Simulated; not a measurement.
# Y7As7, a composed functional: a self-consistent calculation at fixed positions

Program: an electronic-structure code (development build), plane waves with its own PAW datasets. The cell is a slab in vacuum. It was generated, and needn't be a real material.

## Input

Lengths are in Å, energies in eV and positions fractional. Keys for the starting density, mixing and convergence are left out.

```yaml
crystal:
  lattice:
    - [5.997752, 0.0, 0.0]
    - [0.154616, 4.205685, 0.0]
    - [0.0, 0.0, 29.75268444]
  atoms:
    - { symbol: "Y", position: [0.763474, 0.787773, 0.28568851] }
    - { symbol: "Y", position: [0.260527, 0.32008, 0.37636344] }
    - { symbol: "Y", position: [0.772727, 0.821231, 0.42969507] }
    - { symbol: "Y", position: [0.258416, 0.374752, 0.49972257] }
    - { symbol: "Y", position: [0.74383, 0.802837, 0.57536036] }
    - { symbol: "Y", position: [0.298819, 0.250424, 0.62954118] }
    - { symbol: "Y", position: [0.765481, 0.828563, 0.71431149] }
    - { symbol: As, position: [0.267222, 0.786329, 0.29724306] }
    - { symbol: As, position: [0.769469, 0.298323, 0.35643747] }
    - { symbol: As, position: [0.276373, 0.801452, 0.42997618] }
    - { symbol: As, position: [0.840735, 0.294715, 0.49933504] }
    - { symbol: As, position: [0.218568, 0.809216, 0.56050305] }
    - { symbol: As, position: [0.784197, 0.297619, 0.63307367] }
    - { symbol: As, position: [0.302718, 0.856724, 0.70672026] }
kpoints:
  mp_grid: { grid: [3, 4, 1], shift: [0.0, 0.5, 0.0] }
magnetization:
  spin_polarized: false
scf:
  occupations: { method: fermi_dirac }
  lower_state_search: "off"
hamiltonian:
  pseudopotentials: { kind: paw }
  xc: { exchange: r2scan, correlation: pbe }
efield:
  axis: 3
  dipole_correction: true
basis:
  ecutwfc: 500
```

## Result

- Free energy: -61080.0751 eV per cell, -4362.8625 eV per atom (its zero depends on the PAW datasets)
- Energy extrapolated to zero smearing: -61080.0184 eV per cell
- Valence electrons: 182
- k-points at the start of the run: 6
- Spin: not polarised

Electrons near each atom are the smooth valence density's integral over a sphere (radii in Å: Y 1.40, As 1.40). The spheres may overlap, only waves up to 11 Å⁻¹ are summed, and the values aren't ionic charges.

| Atom | Electrons |
|---|---|
| Y 1 | 8.65 |
| Y 2 | 8.86 |
| Y 3 | 8.70 |
| Y 4 | 8.98 |
| Y 5 | 8.80 |
| Y 6 | 8.74 |
| Y 7 | 8.64 |
| As 8 | 13.96 |
| As 9 | 14.18 |
| As 10 | 14.46 |
| As 11 | 14.27 |
| As 12 | 14.36 |
| As 13 | 14.28 |
| As 14 | 14.05 |

Long-wave Fourier components of the smooth valence density, as its integral over the cell times exp(-iG·r), in electrons:

| h k l | d, Å | Re | Im |
|---|---|---|---|
| 0 0 1 | 29.753 | -121 | -0.84 |
| 0 0 2 | 14.876 | 9.08 | 1.28 |
| 0 0 3 | 9.918 | 35.7 | -0.08 |
| 0 0 4 | 7.438 | -4.93 | -2.34 |
| 1 0 0 | 5.994 | 5.05 | -6.87 |
| 0 0 5 | 5.950 | -19.9 | 2.83 |
| 1 0 1 | 5.876 | -8.50 | 2.16 |
| 1 0 -1 | 5.876 | -6.68 | 6.64 |
| 1 0 2 | 5.559 | 13.8 | -1.52 |
| 1 0 -2 | 5.559 | 8.19 | -1.28 |
| 1 0 3 | 5.130 | -13.5 | 8.85 |
| 1 0 -3 | 5.130 | -5.02 | -0.62 |
| 0 0 6 | 4.959 | -0.02 | 0.25 |
| 1 0 4 | 4.667 | 6.71 | -15.0 |

This state isn't known to be the ground state.
